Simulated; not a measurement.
# CeK2H4, PBE: a self-consistent calculation at fixed positions

Program: an electronic-structure code (development build), plane waves with its own PAW datasets. The cell is a known structure type with other elements put in, at an estimated volume. It was generated, and needn't be a real material.

## Input

Lengths are in Å, energies in eV and positions fractional. Keys for the starting density, mixing and convergence are left out.

```yaml
crystal:
  lattice:
    - [0.0, 4.267266, 0.0]
    - [4.267266, 0.0, 0.0]
    - [2.133633, 2.133633, -7.18529]
  atoms:
    - { symbol: Ce, position: [0.0, 0.0, 0.0] }
    - { symbol: K, position: [0.3513, 0.3513, 0.2974] }
    - { symbol: K, position: [0.6487, 0.6487, 0.7026] }
    - { symbol: H, position: [0.1472, 0.1472, 0.7056] }
    - { symbol: H, position: [0.8528, 0.8528, 0.2944] }
    - { symbol: H, position: [0.5, 0.0, 0.0] }
    - { symbol: H, position: [0.0, 0.5, 0.0] }
kpoints:
  mp_grid: { grid: [5, 5, 3], shift: [0.5, 0.5, 0.5] }
magnetization:
  spin_polarized: false
scf:
  occupations: { method: cold, width: 0.0286 }
  lower_state_search: "off"
hamiltonian:
  pseudopotentials: { kind: paw }
  xc: pbe
basis:
  ecutwfc: 420
```

## Result

- Free energy: -9714.8690 eV per cell, -1387.8384 eV per atom (its zero depends on the PAW datasets)
- Energy extrapolated to zero smearing: -9714.8681 eV per cell
- Valence electrons: 34
- k-points at the start of the run: 24
- Spin: not polarised

Electrons near each atom are the smooth valence density's integral over a sphere (radii in Å: Ce 1.40, K 1.40, H 0.66). The spheres may overlap, only waves up to 11 Å⁻¹ are summed, and the values aren't ionic charges.

| Atom | Electrons |
|---|---|
| Ce 1 | 9.44 |
| K 2 | 7.84 |
| K 3 | 7.84 |
| H 4 | 0.65 |
| H 5 | 0.65 |
| H 6 | 0.70 |
| H 7 | 0.70 |

Long-wave Fourier components of the smooth valence density, as its integral over the cell times exp(-iG·r), in electrons:

| h k l | d, Å | Re | Im |
|---|---|---|---|
| 0 0 1 | 7.185 | 6.78 | 0.00 |
| 0 1 0 | 4.091 | 0.49 | 0.00 |
| 0 1 1 | 4.091 | 0.49 | 0.00 |
| 1 0 0 | 4.091 | 0.49 | 0.00 |
| 1 0 1 | 4.091 | 0.49 | 0.00 |
| 0 0 2 | 3.593 | -3.39 | 0.00 |
| 0 1 2 | 3.186 | 13.4 | 0.00 |
| 0 1 -1 | 3.186 | 13.4 | 0.00 |
| 1 0 2 | 3.186 | 13.4 | 0.00 |
| 1 0 -1 | 3.186 | 13.4 | 0.00 |
| 1 1 1 | 3.017 | 14.8 | 0.00 |
| 1 -1 0 | 3.017 | 14.8 | 0.00 |
| 1 1 0 | 2.782 | -0.71 | 0.00 |
| 1 1 2 | 2.782 | -0.71 | 0.00 |

This state isn't known to be the ground state.
